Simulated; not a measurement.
# K2Rh4P4, r2SCAN: a self-consistent calculation at fixed positions

Program: an electronic-structure code (development build), plane waves with its own PAW datasets. The cell is a slab in vacuum. It was generated, and needn't be a real material.

## Input

Lengths are in Å, energies in eV and positions fractional. Keys for the starting density, mixing and convergence are left out.

```yaml
crystal:
  lattice:
    - [3.954976, 0.0, 0.0]
    - [-0.026321, -3.882481, 0.0]
    - [0.0, 0.0, 28.83554951]
  atoms:
    - { symbol: K, position: [0.197878, 0.343411, 0.40819768] }
    - { symbol: K, position: [0.75708, 0.769837, 0.63340875] }
    - { symbol: Rh, position: [0.291506, 0.750103, 0.29477503] }
    - { symbol: Rh, position: [0.795393, 0.284021, 0.51849085] }
    - { symbol: Rh, position: [0.798267, 0.362188, 0.29659479] }
    - { symbol: Rh, position: [0.228289, 0.82953, 0.52536026] }
    - { symbol: P, position: [0.74054, 0.811989, 0.47498609] }
    - { symbol: P, position: [0.336974, 0.357813, 0.70522497] }
    - { symbol: P, position: [0.804626, 0.794291, 0.34567527] }
    - { symbol: P, position: [0.244756, 0.267671, 0.57914766] }
kpoints:
  mp_grid: { grid: [5, 5, 1], shift: [0.5, 0.5, 0.0] }
magnetization:
  spin_polarized: false
scf:
  occupations: { method: fermi_dirac }
  lower_state_search: "off"
hamiltonian:
  pseudopotentials: { kind: paw }
  xc: r2scan
efield:
  axis: 3
  dipole_correction: true
basis:
  ecutwfc: 500
```

## Result

- Free energy: -31781.5937 eV per cell, -3178.1594 eV per atom (its zero depends on the PAW datasets)
- Energy extrapolated to zero smearing: -31781.4899 eV per cell
- Valence electrons: 106
- k-points at the start of the run: 13
- Spin: not polarised

Electrons near each atom are the smooth valence density's integral over a sphere (radii in Å: K 1.40, Rh 1.40, P 1.39). The spheres may overlap, only waves up to 11 Å⁻¹ are summed, and the values aren't ionic charges.

| Atom | Electrons |
|---|---|
| K 1 | 7.87 |
| K 2 | 7.88 |
| Rh 3 | 16.22 |
| Rh 4 | 16.48 |
| Rh 5 | 16.35 |
| Rh 6 | 16.44 |
| P 7 | 4.82 |
| P 8 | 3.77 |
| P 9 | 4.74 |
| P 10 | 4.48 |

Long-wave Fourier components of the smooth valence density, as its integral over the cell times exp(-iG·r), in electrons:

| h k l | d, Å | Re | Im |
|---|---|---|---|
| 0 0 1 | 28.835 | -69.8 | -23.7 |
| 0 0 2 | 14.418 | 7.99 | 7.72 |
| 0 0 3 | 9.612 | 6.42 | 29.1 |
| 0 0 4 | 7.209 | 26.6 | -37.6 |
| 0 0 5 | 5.767 | -45.3 | 10.6 |
| 0 0 6 | 4.806 | 20.9 | 9.00 |
| 0 0 7 | 4.119 | 8.48 | 8.54 |
| 1 0 0 | 3.955 | 7.68 | 0.06 |
| 1 0 1 | 3.918 | -8.78 | -2.81 |
| 1 0 -1 | 3.918 | -6.04 | 2.56 |
| 0 1 0 | 3.882 | -7.67 | 3.15 |
| 0 1 1 | 3.848 | 1.71 | 8.31 |
| 0 1 -1 | 3.848 | -0.39 | -8.74 |
| 1 0 2 | 3.814 | 9.61 | 1.26 |

This state isn't known to be the ground state.
